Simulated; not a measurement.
# Fe2O2Cl2, r2SCANh: a self-consistent calculation at fixed positions

Program: an electronic-structure code (development build), plane waves with its own PAW datasets. The cell is strained, with displaced atoms. It was generated, and needn't be a real material.

## Input

Lengths are in Å, energies in eV and positions fractional. Keys for the starting density, mixing and convergence are left out.

```yaml
crystal:
  lattice:
    - [3.964449, -0.052001, -0.045448]
    - [-0.045761, 3.424061, -0.059519]
    - [-0.092714, -0.137977, 7.64667]
  atoms:
    - { symbol: Fe, position: [0.996117, 0.512489, 0.091927] }
    - { symbol: Fe, position: [0.497429, 0.000101, 0.902038] }
    - { symbol: O, position: [0.986298, 0.995618, 0.91953] }
    - { symbol: O, position: [0.504855, 0.492329, 0.083131] }
    - { symbol: Cl, position: [0.005264, 0.012098, 0.307216] }
    - { symbol: Cl, position: [0.496739, 0.508753, 0.697242] }
kpoints:
  mp_grid: { grid: [3, 3, 1], shift: [0, 0, 0] }
magnetization:
  spin_polarized: false
scf:
  occupations: { method: fermi_dirac, width: 0.0411 }
hamiltonian:
  pseudopotentials: { kind: paw }
  xc: r2scanh
basis:
  ecutwfc: 500
```

## Result

The hybrid ran on the mesh above. Its free energy and density were then corrected to a 5×5×3 mesh, by adding the change that an r2SCAN run showed between the two meshes.

- Free energy: -12271.7301 eV per cell, -2045.2883 eV per atom (its zero depends on the PAW datasets)
- Valence electrons: 58
- k-points at the start of the run: 5
- Spin: not polarised

Electrons near each atom are the smooth valence density's integral over a sphere (radii in Å: Fe 1.40, O 0.95, Cl 1.28). The spheres may overlap, only waves up to 11 Å⁻¹ are summed, and the values aren't ionic charges.

| Atom | Electrons |
|---|---|
| Fe 1 | 15.67 |
| Fe 2 | 15.73 |
| O 3 | 5.62 |
| O 4 | 5.60 |
| Cl 5 | 6.19 |
| Cl 6 | 6.22 |

Long-wave Fourier components of the smooth valence density, as its integral over the cell times exp(-iG·r), in electrons:

| h k l | d, Å | Re | Im |
|---|---|---|---|
| 0 0 1 | 7.641 | 30.4 | 0.44 |
| 1 0 0 | 3.962 | -0.03 | 0.46 |
| 0 0 2 | 3.821 | 7.30 | 0.49 |
| 1 0 -1 | 3.553 | 0.07 | 17.6 |
| 1 0 1 | 3.483 | 0.27 | -16.0 |
| 0 1 0 | 3.421 | 0.06 | 0.77 |
| 0 1 -1 | 3.165 | -0.13 | -9.68 |
| 0 1 1 | 3.082 | -0.37 | 11.1 |
| 1 0 -2 | 2.784 | 0.76 | 9.55 |
| 1 0 2 | 2.718 | 1.21 | -8.70 |
| 1 -1 0 | 2.625 | -7.16 | -1.00 |
| 0 1 -2 | 2.596 | -1.23 | -29.1 |
| 1 1 0 | 2.556 | -7.37 | 0.54 |
| 0 0 3 | 2.547 | 0.24 | -0.45 |

This state isn't known to be the ground state.
